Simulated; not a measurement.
# O2N4H8C2, r2SCAN: a self-consistent calculation at fixed positions

Program: an electronic-structure code (development build), plane waves with its own PAW datasets. The cell matches entry 1566510 of the Crystallography Open Database, at 0.965 times its volume per atom.

## Input

Lengths are in Å, energies in eV and positions fractional. Keys for the starting density, mixing and convergence are left out.

```yaml
crystal:
  lattice:
    - [5.51185053, 0.0, 0.0]
    - [0.0, 5.51185053, 0.0]
    - [0.0, 0.0, 4.63042875]
  atoms:
    - { symbol: O, position: [0.0, 0.5, 0.59622] }
    - { symbol: O, position: [0.5, 0.0, 0.40378] }
    - { symbol: "N", position: [0.14477, 0.64477, 0.17851] }
    - { symbol: "N", position: [0.64477, 0.85523, 0.82149] }
    - { symbol: "N", position: [0.85523, 0.35523, 0.17851] }
    - { symbol: "N", position: [0.35523, 0.14477, 0.82149] }
    - { symbol: H, position: [0.2545, 0.7545, 0.2852] }
    - { symbol: H, position: [0.7545, 0.7455, 0.7148] }
    - { symbol: H, position: [0.7455, 0.2455, 0.2852] }
    - { symbol: H, position: [0.2455, 0.2545, 0.7148] }
    - { symbol: H, position: [0.1426, 0.6426, 0.9656] }
    - { symbol: H, position: [0.6426, 0.8574, 0.0344] }
    - { symbol: H, position: [0.8574, 0.3574, 0.9656] }
    - { symbol: H, position: [0.3574, 0.1426, 0.0344] }
    - { symbol: C, position: [0.0, 0.5, 0.32825] }
    - { symbol: C, position: [0.5, 0.0, 0.67175] }
kpoints:
  mp_grid: { grid: [3, 3, 4], shift: [0.5, 0.5, 0.0] }
magnetization:
  spin_polarized: false
scf:
  occupations: { method: fermi_dirac }
  lower_state_search: "off"
hamiltonian:
  pseudopotentials: { kind: paw }
  xc: r2scan
basis:
  ecutwfc: 500
```

## Result

- Free energy: -3310.6645 eV per cell, -206.9165 eV per atom (its zero depends on the PAW datasets)
- Energy extrapolated to zero smearing: -3310.6645 eV per cell
- Valence electrons: 48
- k-points at the start of the run: 9
- Spin: not polarised

Electrons near each atom are the smooth valence density's integral over a sphere (radii in Å: O 0.95, N 1.02, H 0.66, C 1.06). The spheres may overlap, only waves up to 11 Å⁻¹ are summed, and the values aren't ionic charges.

| Atom | Electrons |
|---|---|
| O 1 | 6.04 |
| O 2 | 6.04 |
| N 3 | 5.75 |
| N 4 | 5.75 |
| N 5 | 5.75 |
| N 6 | 5.75 |
| H 7 | 1.00 |
| H 8 | 1.00 |
| H 9 | 1.00 |
| H 10 | 1.00 |
| H 11 | 1.01 |
| H 12 | 1.01 |
| H 13 | 1.01 |
| H 14 | 1.01 |
| C 15 | 5.80 |
| C 16 | 5.80 |

Long-wave Fourier components of the smooth valence density, as its integral over the cell times exp(-iG·r), in electrons:

| h k l | d, Å | Re | Im |
|---|---|---|---|
| 0 0 1 | 4.630 | -1.82 | 0.00 |
| 1 1 0 | 3.897 | -22.5 | 0.00 |
| 1 -1 0 | 3.897 | -22.5 | 0.00 |
| 0 1 1 | 3.545 | 0.00 | 6.85 |
| 0 1 -1 | 3.545 | 0.00 | -6.85 |
| 1 0 1 | 3.545 | 0.00 | -6.85 |
| 1 0 -1 | 3.545 | 0.00 | 6.85 |
| 1 1 1 | 2.982 | 6.30 | -9.67 |
| 1 1 -1 | 2.982 | 6.30 | 9.67 |
| 1 -1 1 | 2.982 | 6.30 | 9.67 |
| 1 -1 -1 | 2.982 | 6.30 | -9.67 |
| 0 2 0 | 2.756 | 6.63 | 0.00 |
| 2 0 0 | 2.756 | 6.63 | 0.00 |
| 1 2 0 | 2.465 | -10.3 | 0.00 |

This state isn't known to be the ground state.
